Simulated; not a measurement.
# Zr2As2Mg2, a composed functional: a self-consistent calculation at fixed positions

Program: an electronic-structure code (development build), plane waves with its own PAW datasets. The cell is a known structure type with other elements put in, at an estimated volume. It was generated, and needn't be a real material.

## Input

Lengths are in Å, energies in eV and positions fractional. Keys for the starting density, mixing and convergence are left out.

```yaml
crystal:
  lattice:
    - [4.130327, 0.0, 0.0]
    - [0.0, 4.130327, 0.0]
    - [0.0, 0.0, 6.504666]
  atoms:
    - { symbol: Zr, position: [0.0, 0.0, 0.0] }
    - { symbol: Zr, position: [0.5, 0.5, 0.0] }
    - { symbol: As, position: [0.5, 0.0, 0.665] }
    - { symbol: As, position: [0.0, 0.5, 0.335] }
    - { symbol: Mg, position: [0.5, 0.0, 0.25] }
    - { symbol: Mg, position: [0.0, 0.5, 0.75] }
kpoints:
  mp_grid: { grid: [4, 4, 3], shift: [0.5, 0.5, 0.5] }
magnetization:
  spin_polarized: false
scf:
  occupations: { method: fermi_dirac, width: 0.0122 }
  lower_state_search: "off"
hamiltonian:
  pseudopotentials: { kind: paw }
  xc: { exchange: r2scan, correlation: pbe }
basis:
  ecutwfc: 500
```

## Result

- Free energy: -21970.3303 eV per cell, -3661.7217 eV per atom (its zero depends on the PAW datasets)
- Energy extrapolated to zero smearing: -21970.3303 eV per cell
- Valence electrons: 74
- k-points at the start of the run: 6
- Spin: not polarised

Electrons near each atom are the smooth valence density's integral over a sphere (radii in Å: Zr 1.40, As 1.40, Mg 1.40). The spheres may overlap, only waves up to 11 Å⁻¹ are summed, and the values aren't ionic charges.

| Atom | Electrons |
|---|---|
| Zr 1 | 10.41 |
| Zr 2 | 10.41 |
| As 3 | 14.11 |
| As 4 | 14.11 |
| Mg 5 | 9.40 |
| Mg 6 | 9.40 |

Long-wave Fourier components of the smooth valence density, as its integral over the cell times exp(-iG·r), in electrons:

| h k l | d, Å | Re | Im |
|---|---|---|---|
| 0 0 1 | 6.505 | 6.42 | 0.00 |
| 0 1 1 | 3.487 | 0.00 | 3.89 |
| 0 1 -1 | 3.487 | 0.00 | -3.89 |
| 1 0 1 | 3.487 | 0.00 | -3.89 |
| 1 0 -1 | 3.487 | 0.00 | 3.89 |
| 0 0 2 | 3.252 | -11.7 | 0.00 |
| 1 1 0 | 2.921 | -22.5 | 0.00 |
| 1 -1 0 | 2.921 | -22.5 | 0.00 |
| 1 1 1 | 2.664 | 19.5 | 0.00 |
| 1 1 -1 | 2.664 | 19.5 | 0.00 |
| 1 -1 1 | 2.664 | 19.5 | 0.00 |
| 1 -1 -1 | 2.664 | 19.5 | 0.00 |
| 0 1 2 | 2.555 | 0.00 | -15.8 |
| 0 1 -2 | 2.555 | 0.00 | 15.8 |

This state isn't known to be the ground state.
